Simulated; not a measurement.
# Co6O8, a composed functional: a self-consistent calculation at fixed positions

Program: an electronic-structure code (development build), plane waves with its own PAW datasets. The cell matches entry 1538531 of the Crystallography Open Database, at 0.996 times its volume per atom.

## Input

Lengths are in Å, energies in eV and positions fractional. Keys for the starting density, mixing and convergence are left out.

```yaml
crystal:
  lattice:
    - [0.0, 4.026629, 4.026629]
    - [4.026629, 0.0, 4.026629]
    - [4.026629, 4.026629, 0.0]
  atoms:
    - { symbol: Co, position: [0.625, 0.625, 0.625] }
    - { symbol: Co, position: [0.125, 0.625, 0.625] }
    - { symbol: Co, position: [0.625, 0.625, 0.125] }
    - { symbol: Co, position: [0.625, 0.125, 0.625] }
    - { symbol: O, position: [0.388, 0.388, 0.388] }
    - { symbol: O, position: [0.414, 0.862, 0.862] }
    - { symbol: O, position: [0.388, 0.388, 0.836] }
    - { symbol: O, position: [0.862, 0.414, 0.862] }
    - { symbol: O, position: [0.836, 0.388, 0.388] }
    - { symbol: O, position: [0.862, 0.862, 0.862] }
    - { symbol: O, position: [0.388, 0.836, 0.388] }
    - { symbol: O, position: [0.862, 0.862, 0.414] }
    - { symbol: Co, position: [0.0, 0.0, 0.0] }
    - { symbol: Co, position: [0.25, 0.25, 0.25] }
kpoints:
  mp_grid: { grid: [4, 4, 4], shift: [0.0, 0.0, 0.0] }
magnetization:
  spin_polarized: false
scf:
  occupations: { method: fermi_dirac }
  lower_state_search: "off"
hamiltonian:
  pseudopotentials: { kind: paw }
  xc: { exchange: { rpbe: 0.72, slater: 0.28 }, correlation: lyp }
basis:
  ecutwfc: 420
```

## Result

- Free energy: -35129.7376 eV per cell, -2509.2670 eV per atom (its zero depends on the PAW datasets)
- Energy extrapolated to zero smearing: -35129.4940 eV per cell
- Valence electrons: 150
- k-points at the start of the run: 8
- Spin: not polarised

Electrons near each atom are the smooth valence density's integral over a sphere (radii in Å: Co 1.39, O 0.95). The spheres may overlap, only waves up to 11 Å⁻¹ are summed, and the values aren't ionic charges.

| Atom | Electrons |
|---|---|
| Co 1 | 17.84 |
| Co 2 | 17.84 |
| Co 3 | 17.84 |
| Co 4 | 17.84 |
| O 5 | 5.72 |
| O 6 | 5.72 |
| O 7 | 5.72 |
| O 8 | 5.72 |
| O 9 | 5.72 |
| O 10 | 5.72 |
| O 11 | 5.72 |
| O 12 | 5.72 |
| Co 13 | 16.97 |
| Co 14 | 16.97 |

Long-wave Fourier components of the smooth valence density, as its integral over the cell times exp(-iG·r), in electrons:

| h k l | d, Å | Re | Im |
|---|---|---|---|
| 0 0 1 | 4.650 | -9.71 | 9.71 |
| 0 1 0 | 4.650 | -9.71 | 9.71 |
| 1 0 0 | 4.650 | -9.71 | 9.71 |
| 1 1 1 | 4.650 | -9.71 | -9.71 |
| 0 1 -1 | 2.847 | 25.2 | 0.00 |
| 1 0 -1 | 2.847 | 25.2 | 0.00 |
| 1 1 2 | 2.847 | 25.2 | 0.00 |
| 1 2 1 | 2.847 | 25.2 | 0.00 |
| 1 -1 0 | 2.847 | 25.2 | 0.00 |
| 2 1 1 | 2.847 | 25.2 | 0.00 |
| 1 1 -1 | 2.428 | 25.9 | -25.9 |
| 1 2 0 | 2.428 | 25.9 | 25.9 |
| 2 1 0 | 2.428 | 25.9 | 25.9 |
| 2 2 1 | 2.428 | 25.9 | -25.9 |

This state isn't known to be the ground state.
